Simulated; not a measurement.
# Cd4P6Cl2, a composed functional: a self-consistent calculation at fixed positions

Program: an electronic-structure code (development build), plane waves with its own PAW datasets. The cell matches entry 1001297 of the Crystallography Open Database, at 1.006 times its volume per atom.

## Input

Lengths are in Å, energies in eV and positions fractional. Keys for the starting density, mixing and convergence are left out.

```yaml
crystal:
  lattice:
    - [3.993004, 4.501588, 0.0]
    - [3.993004, -4.501588, 0.0]
    - [1.418501, 0.0, -7.436037]
  atoms:
    - { symbol: Cd, position: [0.149, 0.851, 0.0] }
    - { symbol: Cd, position: [0.851, 0.149, 0.5] }
    - { symbol: Cd, position: [0.638, 0.35, 0.92] }
    - { symbol: Cd, position: [0.35, 0.638, 0.42] }
    - { symbol: P, position: [0.162, 0.07, 0.682] }
    - { symbol: P, position: [0.07, 0.162, 0.182] }
    - { symbol: P, position: [0.038, 0.446, 0.962] }
    - { symbol: P, position: [0.446, 0.038, 0.462] }
    - { symbol: P, position: [0.411, 0.321, 0.24] }
    - { symbol: P, position: [0.321, 0.411, 0.74] }
    - { symbol: Cl, position: [0.598, 0.908, 0.004] }
    - { symbol: Cl, position: [0.908, 0.598, 0.504] }
kpoints:
  mp_grid: { grid: [3, 3, 3], shift: [0.5, 0.5, 0.0] }
magnetization:
  spin_polarized: false
scf:
  occupations: { method: fermi_dirac, width: 0.0112 }
  lower_state_search: "off"
hamiltonian:
  pseudopotentials: { kind: paw }
  xc: { exchange: { rpw86: 0.67, b88: 0.33 }, correlation: pbe }
basis:
  ecutwfc: 420
```

## Result

- Free energy: -39948.0227 eV per cell, -3329.0019 eV per atom (its zero depends on the PAW datasets)
- Energy extrapolated to zero smearing: -39948.0227 eV per cell
- Valence electrons: 124
- k-points at the start of the run: 10
- Spin: not polarised

Electrons near each atom are the smooth valence density's integral over a sphere (radii in Å: Cd 1.40, P 1.39, Cl 1.28). The spheres may overlap, only waves up to 11 Å⁻¹ are summed, and the values aren't ionic charges.

| Atom | Electrons |
|---|---|
| Cd 1 | 18.80 |
| Cd 2 | 18.80 |
| Cd 3 | 18.83 |
| Cd 4 | 18.83 |
| P 5 | 4.65 |
| P 6 | 4.65 |
| P 7 | 4.68 |
| P 8 | 4.68 |
| P 9 | 4.64 |
| P 10 | 4.64 |
| Cl 11 | 6.20 |
| Cl 12 | 6.20 |

Long-wave Fourier components of the smooth valence density, as the integral over the cell of the density times exp(-iG·r), in electrons:

| h k l | d, Å | Re | Im |
|---|---|---|---|
| 0 1 0 | 5.914 | -0.07 | -6.68 |
| 1 0 0 | 5.914 | -0.07 | -6.68 |
| 0 1 1 | 4.985 | 13.5 | 1.23 |
| 1 0 1 | 4.985 | -13.5 | -1.23 |
| 1 -1 0 | 4.502 | -16.0 | 0.00 |
| 0 1 -1 | 4.340 | -6.79 | 4.06 |
| 1 0 -1 | 4.340 | 6.79 | -4.06 |
| 1 1 0 | 3.922 | 47.2 | 2.18 |
| 1 -1 1 | 3.851 | 13.8 | -43.4 |
| 1 -1 -1 | 3.851 | -13.8 | -43.4 |
| 0 0 2 | 3.718 | 51.7 | 23.0 |
| 0 1 2 | 3.369 | 7.28 | -8.97 |
| 1 0 2 | 3.369 | 7.28 | -8.97 |
| 1 1 2 | 2.993 | 27.5 | 21.0 |

This state isn't known to be the ground state.
